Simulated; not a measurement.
# Fe8Ho4, r2SCAN +U: a self-consistent calculation at fixed positions

Program: an electronic-structure code (development build), plane waves with its own PAW datasets. The cell matches entry 1541031 of the Crystallography Open Database, at 0.973 times its volume per atom.

## Input

Lengths are in Å, energies in eV and positions fractional. Keys for the starting density, mixing and convergence are left out.

```yaml
crystal:
  lattice:
    - [0.0, 3.6337414, 3.6337414]
    - [7.2674828, 0.0, 7.2674828]
    - [3.6337414, 3.6337414, 0.0]
  atoms:
    - { symbol: Fe, position: [0.625, 0.3125, 0.625], spin: 4.0 }
    - { symbol: Fe, position: [0.625, 0.8125, 0.625], spin: -4.0 }
    - { symbol: Fe, position: [0.125, 0.3125, 0.625], spin: 4.0 }
    - { symbol: Fe, position: [0.125, 0.8125, 0.625], spin: -4.0 }
    - { symbol: Fe, position: [0.625, 0.3125, 0.125], spin: 4.0 }
    - { symbol: Fe, position: [0.625, 0.8125, 0.125], spin: -4.0 }
    - { symbol: Fe, position: [0.625, 0.0625, 0.625], spin: 4.0 }
    - { symbol: Fe, position: [0.625, 0.5625, 0.625], spin: -4.0 }
    - { symbol: Ho, position: [0.0, 0.0, 0.0], spin: 4.0 }
    - { symbol: Ho, position: [0.0, 0.5, 0.0], spin: -4.0 }
    - { symbol: Ho, position: [0.25, 0.125, 0.25], spin: 4.0 }
    - { symbol: Ho, position: [0.25, 0.625, 0.25], spin: -4.0 }
kpoints:
  mp_grid: { grid: [4, 2, 4], shift: [0.0, 0.5, 0.0] }
magnetization:
  spin_polarized: true
scf:
  occupations: { method: fermi_dirac }
hamiltonian:
  pseudopotentials: { kind: paw }
  xc: r2scan
  hubbard:
    projectors: all-electron-ortho-atomic
    sites:
      - { species: Fe, l: d, u_eff: 2.53 }
      - { species: Ho, l: f, u_eff: 5.04 }
basis:
  ecutwfc: 500
```

## Result

- Free energy: -81201.7087 eV per cell, -6766.8091 eV per atom (its zero depends on the PAW datasets)
- Energy extrapolated to zero smearing: -81201.5717 eV per cell
- Valence electrons: 212
- k-points at the start of the run: 16 (the crystal's symmetry wasn't imposed)
- Spin: collinear

Electrons near each atom are the smooth valence density's integral over a sphere (radii in Å: Fe 1.40, Ho 1.40). The spheres may overlap, only waves up to 11 Å⁻¹ are summed, and the values aren't ionic charges. The spin moments are the program's own, from other spheres that don't overlap.

| Atom | Electrons | Spin moment, μB |
|---|---|---|
| Fe 1 | 15.73 | -2.78 |
| Fe 2 | 15.74 | -2.78 |
| Fe 3 | 15.74 | -2.78 |
| Fe 4 | 15.74 | -2.78 |
| Fe 5 | 15.74 | -2.77 |
| Fe 6 | 15.74 | -2.77 |
| Fe 7 | 15.73 | -2.80 |
| Fe 8 | 15.73 | -2.80 |
| Ho 9 | 19.02 | 4.58 |
| Ho 10 | 19.02 | 4.58 |
| Ho 11 | 19.02 | 4.58 |
| Ho 12 | 19.02 | 4.58 |

Long-wave Fourier components of the smooth valence density, as its integral over the cell times exp(-iG·r), in electrons:

| h k l | d, Å | Re | Im |
|---|---|---|---|
| 0 0 1 | 4.196 | -5.23 | 5.23 |
| 0 2 0 | 4.196 | -5.22 | 5.22 |
| 1 0 0 | 4.196 | -5.23 | 5.23 |
| 1 2 1 | 4.196 | -5.23 | -5.23 |
| 0 2 -1 | 2.569 | 47.6 | 0.00 |
| 1 0 -1 | 2.569 | 47.6 | 0.00 |
| 1 2 2 | 2.569 | 47.5 | 0.00 |
| 1 -2 0 | 2.569 | 47.6 | 0.00 |
| 1 4 1 | 2.569 | 47.6 | 0.00 |
| 2 2 1 | 2.569 | 47.6 | 0.00 |
| 0 2 2 | 2.191 | 46.2 | 46.2 |
| 0 4 1 | 2.191 | 46.2 | 46.2 |
| 1 0 2 | 2.191 | 46.2 | 46.2 |
| 1 2 -1 | 2.191 | 46.3 | -46.3 |

A later search on this cell and these settings reached a lower state, so the state above isn't the ground state. An open f shell has many self-consistent states, and a run often ends in a higher one.
